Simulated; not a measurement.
# ScPd, a composed functional: a self-consistent calculation at fixed positions

Program: an electronic-structure code (development build), plane waves with its own PAW datasets. The cell is a known structure type with other elements put in, at an estimated volume. It was generated, and needn't be a real material.

## Input

Lengths are in Å, energies in eV and positions fractional. Keys for the starting density, mixing and convergence are left out.

```yaml
crystal:
  lattice:
    - [0.0, 2.54870346, 2.54870346]
    - [2.54870346, 0.0, 2.54870346]
    - [2.54870346, 2.54870346, 0.0]
  atoms:
    - { symbol: Sc, position: [0.0, 0.0, 0.0] }
    - { symbol: Pd, position: [0.5, 0.5, 0.5] }
kpoints:
  mp_grid: { grid: [6, 6, 6], shift: [0.0, 0.0, 0.0] }
magnetization:
  spin_polarized: false
scf:
  occupations: { method: fermi_dirac }
  lower_state_search: "off"
hamiltonian:
  pseudopotentials: { kind: paw }
  xc: { exchange: { slater: 0.77, rpbe: 0.23 }, correlation: pbesol }
basis:
  ecutwfc: 420
```

## Result

- Free energy: -8933.0256 eV per cell, -4466.5128 eV per atom (its zero depends on the PAW datasets)
- Energy extrapolated to zero smearing: -8932.9980 eV per cell
- Valence electrons: 29
- k-points at the start of the run: 16
- Spin: not polarised

Electrons near each atom are the smooth valence density's integral over a sphere (radii in Å: Sc 1.40, Pd 1.40). The spheres may overlap, only waves up to 11 Å⁻¹ are summed, and the values aren't ionic charges.

| Atom | Electrons |
|---|---|
| Sc 1 | 10.00 |
| Pd 2 | 17.61 |

Long-wave Fourier components of the smooth valence density, as the integral over the cell of the density times exp(-iG·r), in electrons:

| h k l | d, Å | Re | Im |
|---|---|---|---|
| 0 0 1 | 2.943 | -5.23 | 0.00 |
| 0 1 0 | 2.943 | -5.23 | 0.00 |
| 1 0 0 | 2.943 | -5.23 | 0.00 |
| 1 1 1 | 2.943 | -5.23 | 0.00 |
| 0 1 1 | 2.549 | 15.4 | 0.00 |
| 1 0 1 | 2.549 | 15.4 | 0.00 |
| 1 1 0 | 2.549 | 15.4 | 0.00 |
| 0 1 -1 | 1.802 | 9.66 | 0.00 |
| 1 0 -1 | 1.802 | 9.66 | 0.00 |
| 1 1 2 | 1.802 | 9.66 | 0.00 |
| 1 2 1 | 1.802 | 9.66 | 0.00 |
| 1 -1 0 | 1.802 | 9.66 | 0.00 |
| 2 1 1 | 1.802 | 9.66 | 0.00 |
| 0 1 2 | 1.537 | -1.91 | 0.00 |

This state isn't known to be the ground state.
